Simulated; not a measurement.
# Ir8Y8, r2SCAN: a self-consistent calculation at fixed positions

Program: an electronic-structure code (development build), plane waves with its own PAW datasets. The cell is a slab in vacuum. It was generated, and needn't be a real material.

## Input

Lengths are in Å, energies in eV and positions fractional. Keys for the starting density, mixing and convergence are left out.

```yaml
crystal:
  lattice:
    - [3.470848, 0.0, 0.0]
    - [-0.084285, 3.48947, 0.0]
    - [0.0, 0.0, 34.974972]
  atoms:
    - { symbol: Ir, position: [0.999291, 0.99846, 0.074969] }
    - { symbol: Ir, position: [0.977487, 0.990588, 0.174913] }
    - { symbol: Ir, position: [0.994063, 0.986812, 0.274735] }
    - { symbol: Ir, position: [0.997198, 0.008064, 0.369049] }
    - { symbol: Ir, position: [0.996721, 0.007585, 0.470359] }
    - { symbol: Ir, position: [0.986703, 0.019438, 0.569342] }
    - { symbol: Ir, position: [0.964569, 0.986536, 0.667119] }
    - { symbol: Ir, position: [0.962962, 0.993335, 0.768379] }
    - { symbol: "Y", position: [0.530661, 0.507772, 0.024557] }
    - { symbol: "Y", position: [0.49963, 0.499217, 0.124662] }
    - { symbol: "Y", position: [0.486532, 0.485108, 0.223618] }
    - { symbol: "Y", position: [0.508228, 0.500211, 0.323039] }
    - { symbol: "Y", position: [0.500638, 0.497575, 0.422943] }
    - { symbol: "Y", position: [0.496153, 0.490253, 0.518864] }
    - { symbol: "Y", position: [0.457826, 0.520326, 0.617273] }
    - { symbol: "Y", position: [0.481584, 0.496683, 0.718209] }
kpoints:
  mp_grid: { grid: [5, 5, 1], shift: [0.5, 0.5, 0.0] }
magnetization:
  spin_polarized: false
scf:
  occupations: { method: fermi_dirac }
  lower_state_search: "off"
hamiltonian:
  pseudopotentials: { kind: paw }
  xc: r2scan
basis:
  ecutwfc: 500
```

## Result

- Free energy: -126476.2013 eV per cell, -7904.7626 eV per atom (its zero depends on the PAW datasets)
- Energy extrapolated to zero smearing: -126475.9162 eV per cell
- Valence electrons: 224
- k-points at the start of the run: 13
- Spin: not polarised

Electrons near each atom are the smooth valence density's integral over a sphere (radii in Å: Ir 1.40, Y 1.40). The spheres may overlap, only waves up to 11 Å⁻¹ are summed, and the values aren't ionic charges.

| Atom | Electrons |
|---|---|
| Ir 1 | 15.87 |
| Ir 2 | 15.90 |
| Ir 3 | 15.89 |
| Ir 4 | 15.89 |
| Ir 5 | 15.95 |
| Ir 6 | 15.91 |
| Ir 7 | 15.87 |
| Ir 8 | 15.63 |
| Y 9 | 8.81 |
| Y 10 | 8.94 |
| Y 11 | 8.94 |
| Y 12 | 9.01 |
| Y 13 | 8.94 |
| Y 14 | 8.96 |
| Y 15 | 8.97 |
| Y 16 | 8.90 |

Long-wave Fourier components of the smooth valence density, as its integral over the cell times exp(-iG·r), in electrons:

| h k l | d, Å | Re | Im |
|---|---|---|---|
| 0 0 1 | 34.975 | -45.1 | -32.1 |
| 0 0 2 | 17.488 | -14.3 | -40.0 |
| 0 0 3 | 11.658 | 7.42 | -25.5 |
| 0 0 4 | 8.744 | 8.51 | -9.22 |
| 0 0 5 | 6.995 | -2.85 | 0.87 |
| 0 0 6 | 5.829 | -7.64 | -2.38 |
| 0 0 7 | 4.996 | -9.78 | -14.9 |
| 0 0 8 | 4.372 | -4.09 | -9.51 |
| 0 0 9 | 3.886 | 3.27 | -6.71 |
| 0 0 10 | 3.498 | -12.2 | 39.6 |
| 0 1 0 | 3.490 | 42.2 | 0.54 |
| 0 1 1 | 3.472 | -11.9 | -0.20 |
| 0 1 -1 | 3.472 | -10.7 | 4.43 |
| 1 0 0 | 3.470 | 41.9 | 7.12 |

This state isn't known to be the ground state.
